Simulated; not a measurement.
# Os4Th2, PBE: a self-consistent calculation at fixed positions

Program: an electronic-structure code (development build), plane waves with its own PAW datasets. The cell matches entry 1523003 of the Crystallography Open Database, at 1.036 times its volume per atom.

## Input

Lengths are in Å, energies in eV and positions fractional. Keys for the starting density, mixing and convergence are left out.

```yaml
crystal:
  lattice:
    - [0.0, 3.903209, 3.903209]
    - [3.903209, 0.0, 3.903209]
    - [3.903209, 3.903209, 0.0]
  atoms:
    - { symbol: Os, position: [0.625, 0.625, 0.625] }
    - { symbol: Os, position: [0.125, 0.625, 0.625] }
    - { symbol: Os, position: [0.625, 0.625, 0.125] }
    - { symbol: Os, position: [0.625, 0.125, 0.625] }
    - { symbol: Th, position: [0.0, 0.0, 0.0] }
    - { symbol: Th, position: [0.25, 0.25, 0.25] }
kpoints:
  mp_grid: { grid: [4, 4, 4], shift: [0.0, 0.0, 0.0] }
magnetization:
  spin_polarized: false
scf:
  occupations: { method: fermi_dirac }
  lower_state_search: "off"
hamiltonian:
  pseudopotentials: { kind: paw }
  xc: pbe
basis:
  ecutwfc: 420
```

## Result

- Free energy: -72006.9493 eV per cell, -12001.1582 eV per atom (its zero depends on the PAW datasets)
- Energy extrapolated to zero smearing: -72006.8561 eV per cell
- Valence electrons: 88
- k-points at the start of the run: 8
- Spin: not polarised

Electrons near each atom are the smooth valence density's integral over a sphere (radii in Å: Os 1.40, Th 1.40). The spheres may overlap, only waves up to 11 Å⁻¹ are summed, and the values aren't ionic charges.

| Atom | Electrons |
|---|---|
| Os 1 | 14.87 |
| Os 2 | 14.87 |
| Os 3 | 14.87 |
| Os 4 | 14.87 |
| Th 5 | 8.67 |
| Th 6 | 8.67 |

Long-wave Fourier components of the smooth valence density, as its integral over the cell times exp(-iG·r), in electrons:

| h k l | d, Å | Re | Im |
|---|---|---|---|
| 0 0 1 | 4.507 | -10.4 | 10.4 |
| 0 1 0 | 4.507 | -10.4 | 10.4 |
| 1 0 0 | 4.507 | -10.4 | 10.4 |
| 1 1 1 | 4.507 | -10.4 | -10.4 |
| 1 2 1 | 2.760 | 6.16 | 0.00 |
| 2 1 1 | 2.760 | 6.16 | 0.00 |
| 0 1 -1 | 2.760 | 6.16 | 0.00 |
| 1 0 -1 | 2.760 | 6.16 | 0.00 |
| 1 1 2 | 2.760 | 6.16 | 0.00 |
| 1 -1 0 | 2.760 | 6.16 | 0.00 |
| 0 1 2 | 2.354 | 11.5 | 11.5 |
| 0 2 1 | 2.354 | 11.5 | 11.5 |
| 1 0 2 | 2.354 | 11.5 | 11.5 |
| 1 1 -1 | 2.354 | 11.5 | -11.5 |

This state isn't known to be the ground state.
